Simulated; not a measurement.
# Sb4Nb5, PBE: a self-consistent calculation at fixed positions

Program: an electronic-structure code (development build), plane waves with its own PAW datasets. The cell is strained, with displaced atoms. It was generated, and needn't be a real material.

## Input

Lengths are in Å, energies in eV and positions fractional. Keys for the starting density, mixing and convergence are left out.

```yaml
crystal:
  lattice:
    - [-0.016255, -0.084624, 3.513809]
    - [4.884018, -5.177701, 1.85604]
    - [5.05283, 5.330258, -1.903177]
  atoms:
    - { symbol: Sb, position: [0.291326, 0.780213, 0.348073] }
    - { symbol: Sb, position: [0.04807, 0.662087, 0.782787] }
    - { symbol: Sb, position: [0.723924, 0.222864, 0.656016] }
    - { symbol: Sb, position: [0.938015, 0.341519, 0.222353] }
    - { symbol: Nb, position: [0.369854, 0.931876, 0.685381] }
    - { symbol: Nb, position: [0.333432, 0.304085, 0.932724] }
    - { symbol: Nb, position: [0.624885, 0.068159, 0.307804] }
    - { symbol: Nb, position: [0.686876, 0.695478, 0.073349] }
    - { symbol: Nb, position: [0.017561, 0.995737, 0.007231] }
kpoints:
  mp_grid: { grid: [6, 3, 3], shift: [0.5, 0.5, 0.0] }
magnetization:
  spin_polarized: false
scf:
  occupations: { method: fermi_dirac }
  lower_state_search: "off"
hamiltonian:
  pseudopotentials: { kind: paw }
  xc: pbe
basis:
  ecutwfc: 420
```

## Result

- Free energy: -48700.6047 eV per cell, -5411.1783 eV per atom (its zero depends on the PAW datasets)
- Energy extrapolated to zero smearing: -48700.5329 eV per cell
- Valence electrons: 125
- k-points at the start of the run: 27
- Spin: not polarised

Electrons near each atom are the smooth valence density's integral over a sphere (radii in Å: Sb 1.40, Nb 1.40). The spheres may overlap, only waves up to 11 Å⁻¹ are summed, and the values aren't ionic charges.

| Atom | Electrons |
|---|---|
| Sb 1 | 13.51 |
| Sb 2 | 13.47 |
| Sb 3 | 13.46 |
| Sb 4 | 13.47 |
| Nb 5 | 11.58 |
| Nb 6 | 11.54 |
| Nb 7 | 11.62 |
| Nb 8 | 11.58 |
| Nb 9 | 11.63 |

Long-wave Fourier components of the smooth valence density, as its integral over the cell times exp(-iG·r), in electrons:

| h k l | d, Å | Re | Im |
|---|---|---|---|
| 0 0 1 | 7.296 | 13.5 | -0.99 |
| 0 1 0 | 7.083 | 15.1 | 0.41 |
| 0 1 -1 | 5.205 | -7.76 | 0.45 |
| 0 1 1 | 4.967 | -7.79 | -0.31 |
| 0 0 2 | 3.648 | -19.5 | -0.87 |
| 0 2 0 | 3.541 | -21.4 | 0.96 |
| 1 1 -1 | 3.376 | 4.96 | 1.02 |
| 1 0 -1 | 3.319 | 4.28 | -0.72 |
| 0 1 -2 | 3.307 | 11.1 | 1.55 |
| 1 1 0 | 3.301 | 5.51 | -1.21 |
| 1 0 0 | 3.280 | 4.24 | 0.41 |
| 0 2 -1 | 3.246 | -6.01 | 0.55 |
| 0 1 2 | 3.183 | -5.38 | -0.47 |
| 0 2 1 | 3.129 | 9.81 | -1.07 |

This state isn't known to be the ground state.
